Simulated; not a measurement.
# K4HgP2, PBE: a self-consistent calculation at fixed positions

Program: an electronic-structure code (development build), plane waves with its own PAW datasets. The cell is a known structure type with other elements put in, at an estimated volume. It was generated, and needn't be a real material.

## Input

Lengths are in Å, energies in eV and positions fractional. Keys for the starting density, mixing and convergence are left out.

```yaml
crystal:
  lattice:
    - [5.622051, 0.0, 0.0]
    - [-2.811025, 4.868844, 0.0]
    - [0.0, -3.245892, 9.522382]
  atoms:
    - { symbol: K, position: [0.2075, 0.415, 0.6225] }
    - { symbol: K, position: [0.7925, 0.585, 0.3775] }
    - { symbol: Hg, position: [0.0, 0.0, 0.0] }
    - { symbol: P, position: [0.0933, 0.1866, 0.2799] }
    - { symbol: P, position: [0.9067, 0.8134, 0.7201] }
    - { symbol: K, position: [0.4019, 0.8038, 0.2057] }
    - { symbol: K, position: [0.5981, 0.1962, 0.7943] }
kpoints:
  mp_grid: { grid: [4, 4, 2], shift: [0.0, 0.5, 0.0] }
magnetization:
  spin_polarized: false
scf:
  occupations: { method: cold, width: 0.0171 }
  lower_state_search: "off"
hamiltonian:
  pseudopotentials: { kind: paw }
  xc: pbe
basis:
  ecutwfc: 420
```

## Result

- Free energy: -21478.2684 eV per cell, -3068.3241 eV per atom (its zero depends on the PAW datasets)
- Energy extrapolated to zero smearing: -21478.2684 eV per cell
- Valence electrons: 66
- k-points at the start of the run: 12
- Spin: not polarised

Electrons near each atom are the smooth valence density's integral over a sphere (radii in Å: K 1.40, Hg 1.40, P 1.39). The spheres may overlap, only waves up to 11 Å⁻¹ are summed, and the values aren't ionic charges.

| Atom | Electrons |
|---|---|
| K 1 | 7.85 |
| K 2 | 7.85 |
| Hg 3 | 18.53 |
| P 4 | 4.25 |
| P 5 | 4.25 |
| K 6 | 7.84 |
| K 7 | 7.84 |

Long-wave Fourier components of the smooth valence density, as its integral over the cell times exp(-iG·r), in electrons:

| h k l | d, Å | Re | Im |
|---|---|---|---|
| 0 0 1 | 9.522 | 9.85 | 0.00 |
| 0 1 -1 | 4.800 | 14.9 | 0.00 |
| 1 -1 0 | 4.800 | 14.9 | 0.00 |
| 1 0 0 | 4.800 | 14.9 | 0.00 |
| 0 0 2 | 4.761 | -1.83 | 0.00 |
| 0 1 0 | 4.609 | 11.7 | 0.00 |
| 1 0 -1 | 4.609 | 11.7 | 0.00 |
| 1 -1 1 | 4.609 | 11.7 | 0.00 |
| 0 1 -2 | 4.023 | 7.21 | 0.00 |
| 1 -1 -1 | 4.023 | 7.21 | 0.00 |
| 1 0 1 | 4.023 | 7.21 | 0.00 |
| 0 1 1 | 3.706 | 32.7 | 0.00 |
| 1 0 -2 | 3.706 | 32.7 | 0.00 |
| 1 -1 2 | 3.706 | 32.7 | 0.00 |

This state isn't known to be the ground state.
